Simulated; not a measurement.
# PtTlSe6, PBE: a self-consistent calculation at fixed positions

Program: an electronic-structure code (development build), plane waves with its own PAW datasets. The cell is a known structure type with other elements put in, at an estimated volume. It was generated, and needn't be a real material.

## Input

Lengths are in Å, energies in eV and positions fractional. Keys for the starting density, mixing and convergence are left out.

```yaml
crystal:
  lattice:
    - [6.416237, 0.0, 0.0]
    - [-3.208118, 5.556628, 0.0]
    - [0.0, -3.704414, 5.907211]
  atoms:
    - { symbol: Pt, position: [0.0, 0.0, 0.0] }
    - { symbol: Tl, position: [0.5, 0.0, 0.5] }
    - { symbol: Se, position: [0.236, 0.876, 0.751] }
    - { symbol: Se, position: [0.875, 0.111, 0.751] }
    - { symbol: Se, position: [0.64, 0.515, 0.751] }
    - { symbol: Se, position: [0.764, 0.124, 0.249] }
    - { symbol: Se, position: [0.125, 0.889, 0.249] }
    - { symbol: Se, position: [0.36, 0.485, 0.249] }
kpoints:
  mp_grid: { grid: [4, 4, 3], shift: [0.0, 0.0, 0.0] }
magnetization:
  spin_polarized: false
scf:
  occupations: { method: gaussian, width: 0.1781 }
  lower_state_search: "off"
hamiltonian:
  pseudopotentials: { kind: paw }
  xc: pbe
basis:
  ecutwfc: 420
```

## Result

- Free energy: -56776.5637 eV per cell, -7097.0705 eV per atom (its zero depends on the PAW datasets)
- Energy extrapolated to zero smearing: -56776.4793 eV per cell
- Valence electrons: 127
- k-points at the start of the run: 26
- Spin: not polarised

Electrons near each atom are the smooth valence density's integral over a sphere (radii in Å: Pt 1.40, Tl 1.40, Se 1.40). The spheres may overlap, only waves up to 11 Å⁻¹ are summed, and the values aren't ionic charges.

| Atom | Electrons |
|---|---|
| Pt 1 | 17.33 |
| Tl 2 | 11.67 |
| Se 3 | 14.93 |
| Se 4 | 14.93 |
| Se 5 | 14.93 |
| Se 6 | 14.93 |
| Se 7 | 14.93 |
| Se 8 | 14.93 |

Long-wave Fourier components of the smooth valence density, as its integral over the cell times exp(-iG·r), in electrons:

| h k l | d, Å | Re | Im |
|---|---|---|---|
| 0 0 1 | 5.907 | 5.36 | 0.00 |
| 0 1 -1 | 5.302 | 9.12 | 0.00 |
| 1 0 0 | 5.302 | 9.12 | 0.00 |
| 1 -1 0 | 5.302 | 9.12 | 0.00 |
| 0 1 0 | 4.708 | 36.8 | 0.00 |
| 1 0 -1 | 4.708 | 36.8 | 0.00 |
| 1 -1 1 | 4.708 | 36.8 | 0.00 |
| 1 0 1 | 3.464 | 8.61 | 0.00 |
| 1 -1 -1 | 3.464 | 8.61 | 0.00 |
| 0 1 -2 | 3.464 | 8.61 | 0.00 |
| 1 1 -1 | 3.208 | -12.2 | 0.00 |
| 2 -1 0 | 3.208 | -12.2 | 0.00 |
| 1 -2 1 | 3.208 | -12.2 | 0.00 |
| 0 1 1 | 2.988 | 0.65 | 0.00 |

This state isn't known to be the ground state.
